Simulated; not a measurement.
# Sn2Mn2Na2, r2SCAN: a self-consistent calculation at fixed positions

Program: an electronic-structure code (development build), plane waves with its own PAW datasets. The cell is a known structure type with other elements put in, then strained and with its atoms displaced. It was generated, and needn't be a real material.

## Input

Lengths are in Å, energies in eV and positions fractional. Keys for the starting density, mixing and convergence are left out.

```yaml
crystal:
  lattice:
    - [4.447777, -0.012304, -0.005199]
    - [-0.012304, 4.471059, 0.00826]
    - [-0.008748, 0.013898, 7.499224]
  atoms:
    - { symbol: Sn, position: [0.041318, 0.489749, 0.229188] }
    - { symbol: Sn, position: [0.500132, 0.988612, 0.770653] }
    - { symbol: Mn, position: [0.035908, 0.902552, 0.013582] }
    - { symbol: Mn, position: [0.543173, 0.429893, 0.983119] }
    - { symbol: Na, position: [0.978478, 0.496217, 0.658946] }
    - { symbol: Na, position: [0.482751, 0.024265, 0.364978] }
kpoints:
  mp_grid: { grid: [4, 4, 3], shift: [0.5, 0.0, 0.0] }
magnetization:
  spin_polarized: false
scf:
  occupations: { method: gaussian, width: 0.0206 }
  lower_state_search: "off"
hamiltonian:
  pseudopotentials: { kind: paw }
  xc: r2scan
basis:
  ecutwfc: 500
```

## Result

- Free energy: -22857.5727 eV per cell, -3809.5955 eV per atom (its zero depends on the PAW datasets)
- Energy extrapolated to zero smearing: -22857.5722 eV per cell
- Valence electrons: 76
- k-points at the start of the run: 24
- Spin: not polarised

Electrons near each atom are the smooth valence density's integral over a sphere (radii in Å: Sn 1.40, Mn 1.40, Na 1.40). The spheres may overlap, only waves up to 11 Å⁻¹ are summed, and the values aren't ionic charges.

| Atom | Electrons |
|---|---|
| Sn 1 | 12.34 |
| Sn 2 | 12.33 |
| Mn 3 | 14.16 |
| Mn 4 | 14.11 |
| Na 5 | 8.27 |
| Na 6 | 8.26 |

Long-wave Fourier components of the smooth valence density, as its integral over the cell times exp(-iG·r), in electrons:

| h k l | d, Å | Re | Im |
|---|---|---|---|
| 0 0 1 | 7.499 | 21.2 | 1.06 |
| 0 1 0 | 4.471 | -1.17 | 0.61 |
| 1 0 0 | 4.448 | -0.25 | -1.99 |
| 0 1 1 | 3.846 | -2.74 | 8.62 |
| 0 1 -1 | 3.834 | -0.93 | -3.38 |
| 1 0 -1 | 3.829 | 5.49 | 10.1 |
| 1 0 1 | 3.822 | -3.48 | -9.68 |
| 0 0 2 | 3.750 | 0.23 | 1.04 |
| 1 -1 0 | 3.162 | -14.7 | -14.2 |
| 1 1 0 | 3.145 | -9.92 | 6.15 |
| 1 -1 -1 | 2.918 | 18.8 | -11.4 |
| 1 -1 1 | 2.909 | 21.5 | -13.2 |
| 1 1 1 | 2.901 | 28.4 | 5.67 |
| 1 1 -1 | 2.899 | 21.8 | 6.45 |

This state isn't known to be the ground state.
